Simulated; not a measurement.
# Ni2LiGe, PBE: a self-consistent calculation at fixed positions

Program: an electronic-structure code (development build), plane waves with its own PAW datasets. The cell is a known structure type with other elements put in, at an estimated volume. It was generated, and needn't be a real material.

## Input

Lengths are in Å, energies in eV and positions fractional. Keys for the starting density, mixing and convergence are left out.

```yaml
crystal:
  lattice:
    - [0.0, 2.815816, 2.815816]
    - [2.815816, 0.0, 2.815816]
    - [2.815816, 2.815816, 0.0]
  atoms:
    - { symbol: Ni, position: [0.25, 0.25, 0.25] }
    - { symbol: Ni, position: [0.75, 0.75, 0.75] }
    - { symbol: Li, position: [0.5, 0.5, 0.5] }
    - { symbol: Ge, position: [0.0, 0.0, 0.0] }
kpoints:
  mp_grid: { grid: [6, 6, 6], shift: [0.0, 0.0, 0.0] }
magnetization:
  spin_polarized: false
scf:
  occupations: { method: fermi_dirac }
  lower_state_search: "off"
hamiltonian:
  pseudopotentials: { kind: paw }
  xc: pbe
basis:
  ecutwfc: 420
```

## Result

- Free energy: -16180.5986 eV per cell, -4045.1496 eV per atom (its zero depends on the PAW datasets)
- Energy extrapolated to zero smearing: -16180.5649 eV per cell
- Valence electrons: 53
- k-points at the start of the run: 16
- Spin: not polarised

Electrons near each atom are the smooth valence density's integral over a sphere (radii in Å: Ni 1.38, Li 1.40, Ge 1.40). The spheres may overlap, only waves up to 11 Å⁻¹ are summed, and the values aren't ionic charges.

| Atom | Electrons |
|---|---|
| Ni 1 | 17.82 |
| Ni 2 | 17.82 |
| Li 3 | 3.55 |
| Ge 4 | 13.35 |

Long-wave Fourier components of the smooth valence density, as its integral over the cell times exp(-iG·r), in electrons:

| h k l | d, Å | Re | Im |
|---|---|---|---|
| 0 0 1 | 3.251 | 8.09 | 0.00 |
| 0 1 0 | 3.251 | 8.09 | 0.00 |
| 1 0 0 | 3.251 | 8.09 | 0.00 |
| 1 1 1 | 3.251 | 8.09 | 0.00 |
| 0 1 1 | 2.816 | -15.2 | 0.00 |
| 1 0 1 | 2.816 | -15.2 | 0.00 |
| 1 1 0 | 2.816 | -15.2 | 0.00 |
| 0 1 -1 | 1.991 | 29.6 | 0.00 |
| 1 0 -1 | 1.991 | 29.6 | 0.00 |
| 1 1 2 | 1.991 | 29.6 | 0.00 |
| 1 2 1 | 1.991 | 29.6 | 0.00 |
| 1 -1 0 | 1.991 | 29.6 | 0.00 |
| 2 1 1 | 1.991 | 29.6 | 0.00 |
| 0 1 2 | 1.698 | 4.96 | 0.00 |

This state isn't known to be the ground state.
